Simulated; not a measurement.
# Re8Sc4, r2SCAN: a self-consistent calculation at fixed positions

Program: an electronic-structure code (development build), plane waves with its own PAW datasets. The cell is strained, with displaced atoms. It was generated, and needn't be a real material.

## Input

Lengths are in Å, energies in eV and positions fractional. Keys for the starting density, mixing and convergence are left out.

```yaml
crystal:
  lattice:
    - [5.105816, 0.016559, 0.040675]
    - [-2.538568, 4.386863, -0.080065]
    - [0.066302, -0.112421, 8.710128]
  atoms:
    - { symbol: Re, position: [0.008791, 0.999032, 0.999349] }
    - { symbol: Re, position: [0.999883, 0.991657, 0.498534] }
    - { symbol: Sc, position: [0.339122, 0.663757, 0.064269] }
    - { symbol: Sc, position: [0.676096, 0.324162, 0.563403] }
    - { symbol: Sc, position: [0.334582, 0.675615, 0.432514] }
    - { symbol: Sc, position: [0.684297, 0.341454, 0.934677] }
    - { symbol: Re, position: [0.840548, 0.676472, 0.240189] }
    - { symbol: Re, position: [0.153761, 0.830168, 0.747499] }
    - { symbol: Re, position: [0.336128, 0.159827, 0.240947] }
    - { symbol: Re, position: [0.166601, 0.318571, 0.753794] }
    - { symbol: Re, position: [0.831511, 0.168796, 0.247561] }
    - { symbol: Re, position: [0.662988, 0.82028, 0.753386] }
kpoints:
  mp_grid: { grid: [4, 4, 2], shift: [0.5, 0.5, 0.0] }
magnetization:
  spin_polarized: false
scf:
  occupations: { method: fermi_dirac }
  lower_state_search: "off"
hamiltonian:
  pseudopotentials: { kind: paw }
  xc: r2scan
basis:
  ecutwfc: 500
```

## Result

- Free energy: -95612.0834 eV per cell, -7967.6736 eV per atom (its zero depends on the PAW datasets)
- Energy extrapolated to zero smearing: -95611.9473 eV per cell
- Valence electrons: 164
- k-points at the start of the run: 16
- Spin: not polarised

Electrons near each atom are the smooth valence density's integral over a sphere (radii in Å: Re 1.40, Sc 1.40). The spheres may overlap, only waves up to 11 Å⁻¹ are summed, and the values aren't ionic charges.

| Atom | Electrons |
|---|---|
| Re 1 | 14.14 |
| Re 2 | 13.97 |
| Sc 3 | 9.72 |
| Sc 4 | 9.67 |
| Sc 5 | 9.66 |
| Sc 6 | 9.72 |
| Re 7 | 14.18 |
| Re 8 | 14.19 |
| Re 9 | 14.14 |
| Re 10 | 14.17 |
| Re 11 | 14.13 |
| Re 12 | 14.11 |

Long-wave Fourier components of the smooth valence density, as its integral over the cell times exp(-iG·r), in electrons:

| h k l | d, Å | Re | Im |
|---|---|---|---|
| 0 0 1 | 8.707 | 2.30 | -0.21 |
| 1 0 0 | 4.428 | 18.8 | 0.49 |
| 1 -1 0 | 4.401 | 17.3 | -2.07 |
| 0 1 0 | 4.394 | 18.2 | 1.35 |
| 0 0 2 | 4.354 | -21.8 | -1.67 |
| 1 -1 1 | 3.971 | -5.12 | 1.83 |
| 0 1 -1 | 3.965 | 5.87 | 0.49 |
| 1 0 1 | 3.947 | 6.98 | 0.85 |
| 1 0 -1 | 3.946 | -6.69 | -1.10 |
| 1 -1 -1 | 3.886 | 8.60 | -2.39 |
| 0 1 1 | 3.881 | -7.99 | -1.48 |
| 1 -1 2 | 3.138 | -4.02 | 0.04 |
| 0 1 -2 | 3.135 | -0.40 | 0.37 |
| 1 0 2 | 3.105 | -0.19 | 0.06 |

This state isn't known to be the ground state.
